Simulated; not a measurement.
# CoCl3, r2SCAN: a self-consistent calculation at fixed positions

Program: an electronic-structure code (development build), plane waves with its own PAW datasets. The system is an isolated atom, molecule or cluster in a periodic box.

## Input

Lengths are in Å, energies in eV and positions fractional. Keys for the starting density, mixing and convergence are left out.

```yaml
crystal:
  lattice:
    - [10.287903, 0.0, 0.0]
    - [0.0, 11.065437, 0.0]
    - [0.0, 0.0, 11.766742]
  atoms:
    - { symbol: Co, position: [0.586304309, 0.481659474, 0.481619647], spin: 3 }
    - { symbol: Cl, position: [0.561279553, 0.578983406, 0.642503916] }
    - { symbol: Cl, position: [0.591115517, 0.619846542, 0.357496084] }
    - { symbol: Cl, position: [0.408884483, 0.380153458, 0.461235737] }
kpoints:
  mp_grid: { grid: [1, 1, 1], shift: [0.0, 0.0, 0.0] }
magnetization:
  spin_polarized: true
scf:
  occupations: { method: gaussian, width: 0.0303 }
hamiltonian:
  pseudopotentials: { kind: paw }
  xc: r2scan
basis:
  ecutwfc: 500
```

## Result

- Free energy: -8383.8152 eV per cell, -2095.9538 eV per atom (its zero depends on the PAW datasets)
- Energy extrapolated to zero smearing: -8383.8152 eV per cell
- Valence electrons: 38
- k-points at the start of the run: 1
- Spin: collinear
- Total spin moment of the cell: about 4.0 μB

Electrons near each atom are the smooth valence density's integral over a sphere (radii in Å: Co 1.39, Cl 1.28). The spheres may overlap, only waves up to 11 Å⁻¹ are summed, and the values aren't ionic charges. The spin moments are the program's own, from other spheres that don't overlap.

| Atom | Electrons | Spin moment, μB |
|---|---|---|
| Co 1 | 16.40 | 2.71 |
| Cl 2 | 6.15 | 0.27 |
| Cl 3 | 6.19 | 0.25 |
| Cl 4 | 6.17 | 0.25 |

Long-wave Fourier components of the smooth valence density, as its integral over the cell times exp(-iG·r), in electrons:

| h k l | d, Å | Re | Im |
|---|---|---|---|
| 0 0 1 | 11.767 | -31.2 | -3.48 |
| 0 1 0 | 11.065 | -31.9 | 1.40 |
| 1 0 0 | 10.288 | -31.3 | 10.8 |
| 0 1 1 | 8.061 | 26.4 | 3.50 |
| 0 1 -1 | 8.061 | 26.8 | -0.85 |
| 1 0 1 | 7.745 | 26.6 | -5.90 |
| 1 0 -1 | 7.745 | 24.8 | -10.7 |
| 1 1 0 | 7.535 | 21.4 | -11.3 |
| 1 -1 0 | 7.535 | 31.3 | -8.86 |
| 1 1 1 | 6.345 | -18.9 | 7.05 |
| 1 1 -1 | 6.345 | -18.4 | 7.28 |
| 1 -1 1 | 6.345 | -26.5 | 6.41 |
| 1 -1 -1 | 6.345 | -24.4 | 12.0 |
| 0 0 2 | 5.883 | 17.4 | 6.19 |

This state isn't known to be the ground state.
